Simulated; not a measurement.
# PaNa3F8, a composed functional: a self-consistent calculation at fixed positions

Program: an electronic-structure code (development build), plane waves with its own PAW datasets. The cell is disordered. It was generated, and needn't be a real material.

## Input

Lengths are in Å, energies in eV and positions fractional. Keys for the starting density, mixing and convergence are left out.

```yaml
crystal:
  lattice:
    - [5.185316, -0.759677, 0.580138]
    - [0.006284, 6.006161, 0.261852]
    - [1.62009, -0.169263, 5.478]
  atoms:
    - { symbol: Pa, position: [0.862407, 0.72964, 0.320791] }
    - { symbol: Na, position: [0.929564, 0.202722, 0.007212] }
    - { symbol: Na, position: [0.253536, 0.890202, 0.617759] }
    - { symbol: Na, position: [0.752009, 0.219662, 0.574494] }
    - { symbol: F, position: [0.178133, 0.433383, 0.625201] }
    - { symbol: F, position: [0.78693, 0.778206, 0.90381] }
    - { symbol: F, position: [0.157437, 0.575136, 0.897837] }
    - { symbol: F, position: [0.198568, 0.120482, 0.237234] }
    - { symbol: F, position: [0.470794, 0.205781, 0.318347] }
    - { symbol: F, position: [0.427228, 0.473696, 0.31636] }
    - { symbol: F, position: [0.677043, 0.505588, 0.023255] }
    - { symbol: F, position: [0.89618, 0.56064, 0.724727] }
kpoints:
  mp_grid: { grid: [4, 3, 4], shift: [0.5, 0.5, 0.0] }
magnetization:
  spin_polarized: false
scf:
  occupations: { method: fermi_dirac }
  lower_state_search: "off"
hamiltonian:
  pseudopotentials: { kind: paw }
  xc: { exchange: { b88: 0.45, rpbe: 0.55 }, correlation: pbe }
basis:
  ecutwfc: 420
```

## Result

- Free energy: -24610.8837 eV per cell, -2050.9070 eV per atom (its zero depends on the PAW datasets)
- Energy extrapolated to zero smearing: -24610.6814 eV per cell
- Valence electrons: 96
- k-points at the start of the run: 24
- Spin: not polarised

Electrons near each atom are the smooth valence density's integral over a sphere (radii in Å: Pa 1.40, Na 1.40, F 0.96). The spheres may overlap, only waves up to 11 Å⁻¹ are summed, and the values aren't ionic charges.

| Atom | Electrons |
|---|---|
| Pa 1 | 9.59 |
| Na 2 | 8.38 |
| Na 3 | 8.36 |
| Na 4 | 8.30 |
| F 5 | 6.73 |
| F 6 | 6.76 |
| F 7 | 6.72 |
| F 8 | 6.68 |
| F 9 | 6.76 |
| F 10 | 6.68 |
| F 11 | 6.76 |
| F 12 | 6.81 |

Long-wave Fourier components of the smooth valence density, as its integral over the cell times exp(-iG·r), in electrons:

| h k l | d, Å | Re | Im |
|---|---|---|---|
| 0 1 0 | 5.939 | -14.4 | -3.53 |
| 0 0 1 | 5.252 | -2.09 | -0.28 |
| 1 0 0 | 4.800 | 12.2 | 4.22 |
| 1 0 1 | 4.546 | 6.74 | 24.4 |
| 0 1 1 | 4.084 | -15.7 | -2.48 |
| 1 -1 0 | 4.053 | 2.66 | -10.9 |
| 0 1 -1 | 3.800 | 4.70 | 11.2 |
| 1 -1 1 | 3.766 | 0.06 | -16.3 |
| 1 1 0 | 3.478 | -3.10 | 2.34 |
| 1 1 1 | 3.471 | -0.27 | -10.1 |
| 1 0 -1 | 3.003 | 10.3 | -3.72 |
| 0 2 0 | 2.969 | -3.23 | -10.0 |
| 1 -1 -1 | 2.843 | 16.1 | 26.0 |
| 1 0 2 | 2.818 | -0.90 | 8.02 |

This state isn't known to be the ground state.
